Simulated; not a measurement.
# SiTl2As2Se6, r2SCAN: a self-consistent calculation at fixed positions

Program: an electronic-structure code (development build), plane waves with its own PAW datasets. The cell is a known structure type with other elements put in, then strained and with its atoms displaced. It was generated, and needn't be a real material.

## Input

Lengths are in Å, energies in eV and positions fractional. Keys for the starting density, mixing and convergence are left out.

```yaml
crystal:
  lattice:
    - [6.837432, 0.015799, -0.007421]
    - [-3.405034, 5.915166, 0.011787]
    - [-0.007958, 0.010002, 7.332466]
  atoms:
    - { symbol: Si, position: [0.001048, 0.991403, 0.98432] }
    - { symbol: Tl, position: [0.324848, 0.65306, 0.372671] }
    - { symbol: Tl, position: [0.672123, 0.340782, 0.619802] }
    - { symbol: As, position: [0.327145, 0.656699, 0.932125] }
    - { symbol: As, position: [0.676149, 0.345813, 0.07448] }
    - { symbol: Se, position: [0.193684, 0.321938, 0.767597] }
    - { symbol: Se, position: [0.674246, 0.878597, 0.774306] }
    - { symbol: Se, position: [0.126188, 0.773948, 0.775353] }
    - { symbol: Se, position: [0.798017, 0.674515, 0.217474] }
    - { symbol: Se, position: [0.329033, 0.125715, 0.24305] }
    - { symbol: Se, position: [0.895595, 0.210673, 0.236388] }
kpoints:
  mp_grid: { grid: [3, 3, 3], shift: [0.0, 0.0, 0.0] }
magnetization:
  spin_polarized: false
scf:
  occupations: { method: fermi_dirac, width: 0.1408 }
  lower_state_search: "off"
hamiltonian:
  pseudopotentials: { kind: paw }
  xc: r2scan
basis:
  ecutwfc: 500
```

## Result

- Free energy: -66156.8628 eV per cell, -6014.2603 eV per atom (its zero depends on the PAW datasets)
- Energy extrapolated to zero smearing: -66156.8456 eV per cell
- Valence electrons: 156
- k-points at the start of the run: 14
- Spin: not polarised

Electrons near each atom are the smooth valence density's integral over a sphere (radii in Å: Si 1.40, Tl 1.40, As 1.40, Se 1.40). The spheres may overlap, only waves up to 11 Å⁻¹ are summed, and the values aren't ionic charges.

| Atom | Electrons |
|---|---|
| Si 1 | 3.10 |
| Tl 2 | 11.16 |
| Tl 3 | 11.13 |
| As 4 | 14.25 |
| As 5 | 14.16 |
| Se 6 | 15.06 |
| Se 7 | 15.03 |
| Se 8 | 15.15 |
| Se 9 | 15.14 |
| Se 10 | 14.96 |
| Se 11 | 14.97 |

Long-wave Fourier components of the smooth valence density, as its integral over the cell times exp(-iG·r), in electrons:

| h k l | d, Å | Re | Im |
|---|---|---|---|
| 0 0 1 | 7.332 | 22.8 | -0.73 |
| 1 0 0 | 5.934 | -2.05 | -1.06 |
| 0 1 0 | 5.923 | -10.7 | -0.16 |
| 1 -1 0 | 5.910 | -6.26 | 1.98 |
| 1 0 -1 | 4.614 | -15.5 | 1.28 |
| 0 1 1 | 4.614 | -20.6 | 3.81 |
| 1 0 1 | 4.611 | 17.3 | 1.46 |
| 1 -1 -1 | 4.609 | 18.9 | 2.56 |
| 0 1 -1 | 4.601 | 16.5 | 3.87 |
| 1 -1 1 | 4.594 | -18.7 | -2.18 |
| 0 0 2 | 3.666 | -54.6 | 1.91 |
| 1 1 0 | 3.426 | 11.1 | -0.57 |
| 2 -1 0 | 3.419 | 14.4 | 4.78 |
| 1 -2 0 | 3.413 | 14.4 | 3.41 |

This state isn't known to be the ground state.
